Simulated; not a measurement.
# BaMg2Li4Si2Pb2Pd4, r2SCAN: a self-consistent calculation at fixed positions

Program: an electronic-structure code (development build), plane waves with its own PAW datasets. The cell is a stack of two films. It was generated, and needn't be a real material.

## Input

Lengths are in Å, energies in eV and positions fractional. Keys for the starting density, mixing and convergence are left out.

```yaml
crystal:
  lattice:
    - [4.565271, -0.060774, 0.035999]
    - [2.335265, -4.115783, -0.060205]
    - [0.131235, 0.329197, 16.611875]
  atoms:
    - { symbol: Ba, position: [0.600225, 0.340016, 0.077129] }
    - { symbol: Mg, position: [0.245763, 0.003183, 0.40088] }
    - { symbol: Mg, position: [0.628387, 0.288429, 0.292218] }
    - { symbol: Li, position: [0.919876, 0.671598, 0.224682] }
    - { symbol: Li, position: [0.955194, 0.679512, 0.450535] }
    - { symbol: Si, position: [0.225445, 0.023088, 0.222414] }
    - { symbol: Si, position: [0.594263, 0.327296, 0.463373] }
    - { symbol: Pb, position: [0.795841, 0.710116, 0.730444] }
    - { symbol: Pb, position: [0.13225, 0.092464, 0.965289] }
    - { symbol: Li, position: [0.13032, 0.061972, 0.629734] }
    - { symbol: Li, position: [0.478183, 0.3873, 0.845179] }
    - { symbol: Pd, position: [0.822214, 0.687185, 0.574172] }
    - { symbol: Pd, position: [0.17437, 0.036083, 0.788578] }
    - { symbol: Pd, position: [0.490476, 0.369418, 0.676507] }
    - { symbol: Pd, position: [0.813034, 0.675258, 0.894484] }
kpoints:
  mp_grid: { grid: [5, 5, 1], shift: [0.5, 0.5, 0.5] }
magnetization:
  spin_polarized: false
scf:
  occupations: { method: fermi_dirac, width: 0.0231 }
  lower_state_search: "off"
hamiltonian:
  pseudopotentials: { kind: paw }
  xc: r2scan
basis:
  ecutwfc: 500
```

## Result

- Free energy: -63702.8159 eV per cell, -4246.8544 eV per atom (its zero depends on the PAW datasets)
- Energy extrapolated to zero smearing: -63702.8112 eV per cell
- Valence electrons: 150
- k-points at the start of the run: 13
- Spin: not polarised

Electrons near each atom are the smooth valence density's integral over a sphere (radii in Å: Ba 1.40, Mg 1.40, Li 1.40, Si 1.40, Pb 1.40, Pd 1.40). The spheres may overlap, only waves up to 11 Å⁻¹ are summed, and the values aren't ionic charges.

| Atom | Electrons |
|---|---|
| Ba 1 | 7.46 |
| Mg 2 | 8.86 |
| Mg 3 | 8.90 |
| Li 4 | 2.73 |
| Li 5 | 3.24 |
| Si 6 | 3.16 |
| Si 7 | 3.05 |
| Pb 8 | 12.23 |
| Pb 9 | 12.21 |
| Li 10 | 2.73 |
| Li 11 | 2.73 |
| Pd 12 | 17.24 |
| Pd 13 | 17.26 |
| Pd 14 | 17.20 |
| Pd 15 | 17.25 |

Long-wave Fourier components of the smooth valence density, as its integral over the cell times exp(-iG·r), in electrons:

| h k l | d, Å | Re | Im |
|---|---|---|---|
| 0 0 1 | 16.601 | -1.72 | 44.9 |
| 0 0 2 | 8.300 | -13.8 | 7.09 |
| 0 0 3 | 5.534 | 11.8 | 5.62 |
| 0 0 4 | 4.150 | -0.17 | 5.36 |
| 0 1 0 | 4.082 | 0.83 | 3.24 |
| 1 1 0 | 4.029 | -11.1 | -13.0 |
| 0 1 -1 | 4.000 | 22.2 | -1.76 |
| 1 0 0 | 3.939 | 5.65 | 13.8 |
| 0 1 1 | 3.928 | -8.57 | -10.1 |
| 1 1 -1 | 3.920 | -2.43 | 5.83 |
| 1 1 1 | 3.912 | 8.43 | -29.9 |
| 1 0 1 | 3.861 | 2.65 | 2.80 |
| 1 0 -1 | 3.804 | 12.6 | -12.4 |
| 0 1 -2 | 3.721 | 1.92 | -10.0 |

This state isn't known to be the ground state.
